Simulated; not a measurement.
# ORb, a composed functional: a self-consistent calculation at fixed positions

Program: an electronic-structure code (development build), plane waves with its own PAW datasets. The system is an isolated atom, molecule or cluster in a periodic box.

## Input

Lengths are in Å, energies in eV and positions fractional. Keys for the starting density, mixing and convergence are left out.

```yaml
crystal:
  lattice:
    - [10.830208, 0.0, 0.0]
    - [0.0, 12.41622, 0.0]
    - [0.0, 0.0, 11.601003]
  atoms:
    - { symbol: O, position: [0.472330432, 0.586926491, 0.436479198], spin: 0.13 }
    - { symbol: Rb, position: [0.527669568, 0.413073509, 0.563520802], spin: 1.14 }
kpoints:
  mp_grid: { grid: [1, 1, 1], shift: [0.0, 0.0, 0.0] }
magnetization:
  spin_polarized: true
scf:
  occupations: { method: fermi_dirac }
  lower_state_search: "off"
hamiltonian:
  pseudopotentials: { kind: paw }
  xc:
    exchange: { pbe: { weight: 1.0, kappa: 0.604, mu: 0.1666 } }
    correlation: { pbe: { weight: 1.0, beta: 0.0402 } }
basis:
  ecutwfc: 420
```

## Result

- Free energy: -3803.8139 eV per cell, -1901.9070 eV per atom (its zero depends on the PAW datasets)
- Valence electrons: 15
- Spin: collinear
- Total spin moment of the cell: about -1.0 μB

Electrons near each atom are the smooth valence density's integral over a sphere (radii in Å: O 0.95, Rb 1.40). The spheres may overlap, only waves up to 11 Å⁻¹ are summed, and the values aren't ionic charges. The spin moments are the program's own, from other spheres that don't overlap.

| Atom | Electrons | Spin moment, μB |
|---|---|---|
| O 1 | 5.28 | -0.95 |
| Rb 2 | 7.44 | 0.00 |

Long-wave Fourier components of the smooth valence density, as its integral over the cell times exp(-iG·r), in electrons:

| h k l | d, Å | Re | Im |
|---|---|---|---|
| 0 1 0 | 12.416 | -12.4 | -0.71 |
| 0 0 1 | 11.601 | -13.3 | 0.53 |
| 1 0 0 | 10.830 | -14.1 | 0.23 |
| 0 1 1 | 8.477 | 13.7 | 0.19 |
| 0 1 -1 | 8.477 | 8.11 | 0.96 |
| 1 1 0 | 8.162 | 12.9 | 0.44 |
| 1 -1 0 | 8.162 | 10.4 | -0.78 |
| 1 0 1 | 7.917 | 11.5 | -0.65 |
| 1 0 -1 | 7.917 | 13.4 | 0.26 |
| 1 1 1 | 6.675 | -13.3 | 0.03 |
| 1 1 -1 | 6.675 | -9.54 | -0.71 |
| 1 -1 1 | 6.675 | -5.77 | 0.91 |
| 1 -1 -1 | 6.675 | -12.6 | 0.34 |
| 0 2 0 | 6.208 | 5.96 | 0.88 |

This state isn't known to be the ground state.
